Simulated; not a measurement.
# CrS2LiSe, r2SCANh: a self-consistent calculation at fixed positions

Program: an electronic-structure code (development build), plane waves with its own PAW datasets. The cell is a crystal's, with a point defect. It was generated, and needn't be a real material.

## Input

Lengths are in Å, energies in eV and positions fractional. Keys for the starting density, mixing and convergence are left out.

```yaml
crystal:
  lattice:
    - [1.945313, 3.321101, 0.010562]
    - [-1.926152, 3.310038, 0.022839]
    - [-0.021385, 0.033591, 6.678571]
  atoms:
    - { symbol: Cr, position: [0.027544, 0.968075, 0.995988], spin: 3.0 }
    - { symbol: S, position: [0.29878, 0.347369, 0.203125] }
    - { symbol: S, position: [0.648318, 0.664215, 0.758395] }
    - { symbol: Li, position: [0.94834, 0.004083, 0.499998] }
    - { symbol: Se, position: [0.676162, 0.670086, 0.145809] }
kpoints:
  mp_grid: { grid: [3, 3, 2], shift: [0, 0, 0] }
magnetization:
  spin_polarized: true
scf:
  occupations: { method: gaussian, width: 0.0131 }
hamiltonian:
  pseudopotentials: { kind: paw }
  xc: r2scanh
basis:
  ecutwfc: 500
```

## Result

The hybrid ran on the mesh above. Its free energy and density were then corrected to a 5×5×3 mesh, by adding the change that an r2SCAN run showed between the two meshes.

- Free energy: -10874.7373 eV per cell, -2174.9475 eV per atom (its zero depends on the PAW datasets)
- Valence electrons: 45
- k-points at the start of the run: 10
- Spin: collinear
- Total spin moment of the cell: about 2.7 μB

Electrons near each atom are the smooth valence density's integral over a sphere (radii in Å: Cr 1.40, S 1.32, Li 1.40, Se 1.40). The spheres may overlap, only waves up to 11 Å⁻¹ are summed, and the values aren't ionic charges. The spin moments are the program's own, from other spheres that don't overlap.

| Atom | Electrons | Spin moment, μB |
|---|---|---|
| Cr 1 | 13.45 | 3.13 |
| S 2 | 5.82 | -0.08 |
| S 3 | 5.30 | -0.14 |
| Li 4 | 2.39 | 0.00 |
| Se 5 | 15.84 | -0.16 |

Long-wave Fourier components of the smooth valence density, as its integral over the cell times exp(-iG·r), in electrons:

| h k l | d, Å | Re | Im |
|---|---|---|---|
| 0 0 1 | 6.678 | 20.7 | -10.9 |
| 1 0 0 | 3.352 | 3.66 | 8.81 |
| 0 0 2 | 3.339 | 3.16 | -12.2 |
| 0 1 0 | 3.335 | 2.75 | 12.3 |
| 1 1 0 | 3.315 | 2.16 | -9.05 |
| 0 1 1 | 2.996 | 7.02 | 11.6 |
| 1 0 -1 | 2.996 | 1.07 | -0.17 |
| 1 0 1 | 2.995 | 7.58 | 6.30 |
| 1 1 1 | 2.982 | 0.73 | 0.42 |
| 0 1 -1 | 2.971 | 0.49 | 2.75 |
| 1 1 -1 | 2.958 | 6.18 | -10.7 |
| 0 1 2 | 2.372 | 18.8 | 4.16 |
| 1 0 -2 | 2.366 | 4.64 | -7.32 |
| 1 0 2 | 2.365 | 18.6 | 1.42 |

This state isn't known to be the ground state. A hybrid can settle in a wrong state on a partly filled d or f shell, so these values are doubtful.
